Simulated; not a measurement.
# O2Cu4, r2SCAN with spin-orbit coupling: a self-consistent calculation at fixed positions

Program: an electronic-structure code (development build), plane waves with its own PAW datasets. The cell is strained, with displaced atoms. It was generated, and needn't be a real material.

## Input

Lengths are in Å, energies in eV and positions fractional. Keys for the starting density, mixing and convergence are left out.

```yaml
crystal:
  lattice:
    - [4.143024, 0.020256, -0.016893]
    - [0.020256, 4.53271, 0.078745]
    - [-0.016893, 0.078745, 4.132931]
  atoms:
    - { symbol: O, position: [0.970717, 0.004597, 0.033847] }
    - { symbol: O, position: [0.54485, 0.512686, 0.508176] }
    - { symbol: Cu, position: [0.288834, 0.231131, 0.23981], spin: 1, spin_axis: [-0.00409, 0.01905, 0.99981] }
    - { symbol: Cu, position: [0.201642, 0.770417, 0.760361], spin: 1, spin_axis: [-0.00409, 0.01905, 0.99981] }
    - { symbol: Cu, position: [0.753198, 0.816633, 0.259752], spin: 1, spin_axis: [-0.00409, 0.01905, 0.99981] }
    - { symbol: Cu, position: [0.678865, 0.215459, 0.780526], spin: 1, spin_axis: [-0.00409, 0.01905, 0.99981] }
kpoints:
  mp_grid: { grid: [4, 4, 4], shift: [0.0, 0.0, 0.0] }
magnetization:
  noncollinear: true
  spin_orbit: true
scf:
  occupations: { method: fermi_dirac }
hamiltonian:
  pseudopotentials: { kind: paw_fr }
  xc: r2scan
basis:
  ecutwfc: 500
```

## Result

- Free energy: -27651.1621 eV per cell, -4608.5270 eV per atom (its zero depends on the PAW datasets)
- Energy extrapolated to zero smearing: -27651.1582 eV per cell
- Valence electrons: 88
- k-points at the start of the run: 64
- Spin: spinor wavefunctions, with every site's spin moment under 0.01 μB

Electrons near each atom are the smooth valence density's integral over a sphere (radii in Å: O 0.95, Cu 1.40). The spheres may overlap, only waves up to 11 Å⁻¹ are summed, and the values aren't ionic charges.

| Atom | Electrons |
|---|---|
| O 1 | 6.05 |
| O 2 | 5.71 |
| Cu 3 | 18.68 |
| Cu 4 | 18.62 |
| Cu 5 | 19.99 |
| Cu 6 | 19.17 |

Long-wave Fourier components of the smooth valence density, as its integral over the cell times exp(-iG·r), in electrons:

| h k l | d, Å | Re | Im |
|---|---|---|---|
| 0 1 0 | 4.530 | 14.5 | -0.82 |
| 1 0 0 | 4.143 | -5.75 | 1.98 |
| 0 0 1 | 4.131 | 4.07 | -1.08 |
| 0 1 1 | 3.109 | 7.66 | -7.98 |
| 1 1 0 | 3.072 | 6.78 | 18.8 |
| 1 -1 0 | 3.043 | 8.30 | -9.03 |
| 0 1 -1 | 2.998 | 10.9 | -0.17 |
| 1 0 -1 | 2.938 | 5.70 | -0.91 |
| 1 0 1 | 2.913 | 8.61 | -0.39 |
| 1 1 1 | 2.487 | 0.02 | 51.1 |
| 1 -1 -1 | 2.486 | -12.4 | 49.8 |
| 1 1 -1 | 2.443 | 5.58 | -43.8 |
| 1 -1 1 | 2.415 | 5.76 | -48.9 |
| 0 2 0 | 2.265 | -36.9 | 3.47 |

This state isn't known to be the ground state.
